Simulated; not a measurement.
# LaS, r2SCAN: a self-consistent calculation at fixed positions

Program: an electronic-structure code (development build), plane waves with its own PAW datasets. The cell is a known structure type with other elements put in, then strained and with its atoms displaced. It was generated, and needn't be a real material.

## Input

Lengths are in Å, energies in eV and positions fractional. Keys for the starting density, mixing and convergence are left out.

```yaml
crystal:
  lattice:
    - [0.025232, 3.030103, 2.957027]
    - [2.952621, 0.035387, 2.946872]
    - [2.909226, 2.976552, 0.078782]
  atoms:
    - { symbol: La, position: [0.997004, 0.007663, 0.996411] }
    - { symbol: S, position: [0.50346, 0.480856, 0.506832] }
kpoints:
  mp_grid: { grid: [5, 5, 5], shift: [0.0, 0.0, 0.5] }
magnetization:
  spin_polarized: false
scf:
  occupations: { method: fermi_dirac }
  lower_state_search: "off"
hamiltonian:
  pseudopotentials: { kind: paw }
  xc: r2scan
basis:
  ecutwfc: 500
```

## Result

- Free energy: -7175.3463 eV per cell, -3587.6732 eV per atom (its zero depends on the PAW datasets)
- Energy extrapolated to zero smearing: -7175.3299 eV per cell
- Valence electrons: 17
- k-points at the start of the run: 63
- Spin: not polarised

Electrons near each atom are the smooth valence density's integral over a sphere (radii in Å: La 1.40, S 1.32). The spheres may overlap, only waves up to 11 Å⁻¹ are summed, and the values aren't ionic charges.

| Atom | Electrons |
|---|---|
| La 1 | 8.23 |
| S 2 | 5.48 |

Long-wave Fourier components of the smooth valence density, as its integral over the cell times exp(-iG·r), in electrons:

| h k l | d, Å | Re | Im |
|---|---|---|---|
| 1 1 1 | 3.446 | 1.63 | -0.22 |
| 1 0 0 | 3.406 | 1.60 | 0.16 |
| 0 1 0 | 3.392 | 1.61 | -0.63 |
| 0 0 1 | 3.325 | 1.56 | 0.24 |
| 1 0 1 | 2.985 | 6.62 | -0.01 |
| 0 1 1 | 2.918 | 6.32 | 0.10 |
| 1 1 0 | 2.911 | 6.29 | 0.14 |
| 2 1 1 | 2.116 | 2.74 | 0.06 |
| 1 -1 0 | 2.093 | 2.62 | -0.03 |
| 1 2 1 | 2.086 | 2.57 | 0.09 |
| 1 1 2 | 2.079 | 2.57 | 0.04 |
| 0 1 -1 | 2.053 | 2.43 | 0.04 |
| 1 0 -1 | 2.037 | 2.35 | 0.01 |
| 2 1 2 | 1.808 | 0.50 | 0.03 |

This state isn't known to be the ground state.
